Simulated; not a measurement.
# Fe2Bi4O4, r2SCAN: a self-consistent calculation at fixed positions

Program: an electronic-structure code (development build), plane waves with its own PAW datasets. The cell is a known structure type with other elements put in, at an estimated volume. It was generated, and needn't be a real material.

## Input

Lengths are in Å, energies in eV and positions fractional. Keys for the starting density, mixing and convergence are left out.

```yaml
crystal:
  lattice:
    - [0.0, 3.70772291, 0.0]
    - [7.41544582, 0.0, 0.0]
    - [1.85386146, 1.85386146, -5.81886612]
  atoms:
    - { symbol: Fe, position: [0.0, 0.0, 0.0], spin: 4.0 }
    - { symbol: Fe, position: [0.0, 0.5, 0.0], spin: 4.0 }
    - { symbol: Bi, position: [0.353, 0.1765, 0.294] }
    - { symbol: Bi, position: [0.353, 0.6765, 0.294] }
    - { symbol: Bi, position: [0.647, 0.3235, 0.706] }
    - { symbol: Bi, position: [0.647, 0.8235, 0.706] }
    - { symbol: O, position: [0.5, 0.0, 0.0] }
    - { symbol: O, position: [0.5, 0.5, 0.0] }
    - { symbol: O, position: [0.0, 0.25, 0.0] }
    - { symbol: O, position: [0.0, 0.75, 0.0] }
kpoints:
  mp_grid: { grid: [5, 3, 3], shift: [0.0, 0.0, 0.5] }
magnetization:
  spin_polarized: true
scf:
  occupations: { method: fermi_dirac }
hamiltonian:
  pseudopotentials: { kind: paw }
  xc: r2scan
basis:
  ecutwfc: 500
```

## Result

- Free energy: -60883.1780 eV per cell, -6088.3178 eV per atom (its zero depends on the PAW datasets)
- Energy extrapolated to zero smearing: -60883.0991 eV per cell
- Valence electrons: 116
- k-points at the start of the run: 23 (the crystal's symmetry wasn't imposed)
- Spin: collinear
- Total spin moment of the cell: about 5.9 μB

Electrons near each atom are the smooth valence density's integral over a sphere (radii in Å: Fe 1.40, Bi 1.40, O 0.95). The spheres may overlap, only waves up to 11 Å⁻¹ are summed, and the values aren't ionic charges. The spin moments are the program's own, from other spheres that don't overlap.

| Atom | Electrons | Spin moment, μB |
|---|---|---|
| Fe 1 | 16.80 | 2.52 |
| Fe 2 | 16.80 | 2.61 |
| Bi 3 | 12.72 | 0.00 |
| Bi 4 | 12.72 | 0.00 |
| Bi 5 | 12.72 | 0.00 |
| Bi 6 | 12.72 | 0.00 |
| O 7 | 5.81 | 0.09 |
| O 8 | 5.81 | 0.10 |
| O 9 | 5.81 | 0.09 |
| O 10 | 5.81 | 0.09 |

Long-wave Fourier components of the smooth valence density, as its integral over the cell times exp(-iG·r), in electrons:

| h k l | d, Å | Re | Im |
|---|---|---|---|
| 0 0 1 | 5.819 | 37.4 | 0.00 |
| 0 2 1 | 3.533 | 2.60 | 0.00 |
| 1 0 1 | 3.533 | 2.60 | 0.00 |
| 0 2 0 | 3.533 | 2.60 | 0.00 |
| 1 0 0 | 3.533 | 2.60 | 0.00 |
| 0 0 2 | 2.909 | 14.0 | 0.00 |
| 0 2 2 | 2.680 | 46.9 | 0.00 |
| 1 0 2 | 2.680 | 46.9 | 0.00 |
| 0 2 -1 | 2.680 | 46.9 | 0.00 |
| 1 0 -1 | 2.680 | 46.9 | 0.00 |
| 1 2 1 | 2.622 | 31.4 | 0.00 |
| 1 -2 0 | 2.622 | 31.4 | 0.00 |
| 1 2 2 | 2.390 | -1.73 | 0.00 |
| 1 -2 1 | 2.390 | -1.69 | 0.00 |

This state isn't known to be the ground state.
